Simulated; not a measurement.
# GeS4Ag2Ba, B3LYP5: a self-consistent calculation at fixed positions

Program: an electronic-structure code (development build), plane waves with its own PAW datasets. The cell is a crystal's, with a point defect. It was generated, and needn't be a real material.

## Input

Lengths are in Å, energies in eV and positions fractional. Keys for the starting density, mixing and convergence are left out.

```yaml
crystal:
  lattice:
    - [-3.305029, 3.308221, 3.874997]
    - [3.314965, -3.320981, 3.894327]
    - [3.29437, 3.310321, -3.885864]
  atoms:
    - { symbol: Ge, position: [0.464898, 0.449097, 0.966335] }
    - { symbol: S, position: [0.764603, 0.22305, 0.465948] }
    - { symbol: Ag, position: [0.247651, 0.721801, 0.479501] }
    - { symbol: S, position: [0.494667, 0.503897, 0.324625] }
    - { symbol: S, position: [0.463217, 0.857813, 0.028822] }
    - { symbol: Ag, position: [0.145326, 0.144085, 0.590703] }
    - { symbol: S, position: [0.853258, 0.486271, 0.023845] }
    - { symbol: Ba, position: [0.03129, 0.018903, 0.023087] }
kpoints:
  mp_grid: { grid: [2, 2, 2], shift: [0, 0, 0] }
magnetization:
  spin_polarized: false
scf:
  occupations: { method: fermi_dirac }
hamiltonian:
  pseudopotentials: { kind: paw }
  xc: b3lyp5
basis:
  ecutwfc: 420
```

## Result

The hybrid ran on the mesh above. Its free energy and density were then corrected to a 4×4×4 mesh, by adding the change that a BLYP run showed between the two meshes.

- Free energy: -29077.9821 eV per cell, -3634.7478 eV per atom (its zero depends on the PAW datasets)
- Valence electrons: 86
- k-points at the start of the run: 8
- Spin: not polarised

Electrons near each atom are the smooth valence density's integral over a sphere (radii in Å: Ge 1.40, S 1.32, Ag 1.40, Ba 1.40). The spheres may overlap, only waves up to 11 Å⁻¹ are summed, and the values aren't ionic charges.

| Atom | Electrons |
|---|---|
| Ge 1 | 14.29 |
| S 2 | 5.33 |
| Ag 3 | 18.22 |
| S 4 | 5.77 |
| S 5 | 5.42 |
| Ag 6 | 18.71 |
| S 7 | 5.49 |
| Ba 8 | 7.41 |

Long-wave Fourier components of the smooth valence density, as the integral over the cell of the density times exp(-iG·r), in electrons:

| h k l | d, Å | Re | Im |
|---|---|---|---|
| 0 1 -1 | 5.046 | -20.1 | -8.78 |
| 0 1 0 | 5.040 | -3.30 | -2.55 |
| 1 0 0 | 5.030 | -0.97 | -26.0 |
| 1 0 -1 | 5.028 | -20.0 | 15.0 |
| 1 -1 0 | 4.684 | 11.7 | 1.54 |
| 0 0 1 | 4.669 | -9.29 | 1.87 |
| 1 1 -1 | 3.885 | -11.8 | 12.6 |
| 1 -1 1 | 3.309 | 13.7 | 4.51 |
| 1 -1 -1 | 3.305 | 11.9 | -13.8 |
| 0 2 -1 | 2.996 | 23.3 | 24.5 |
| 1 1 -2 | 2.987 | 35.2 | -15.9 |
| 1 1 0 | 2.986 | 23.4 | -10.2 |
| 2 0 -1 | 2.984 | 23.2 | 17.5 |
| 1 -2 1 | 2.772 | -16.3 | -6.03 |

This state isn't known to be the ground state.
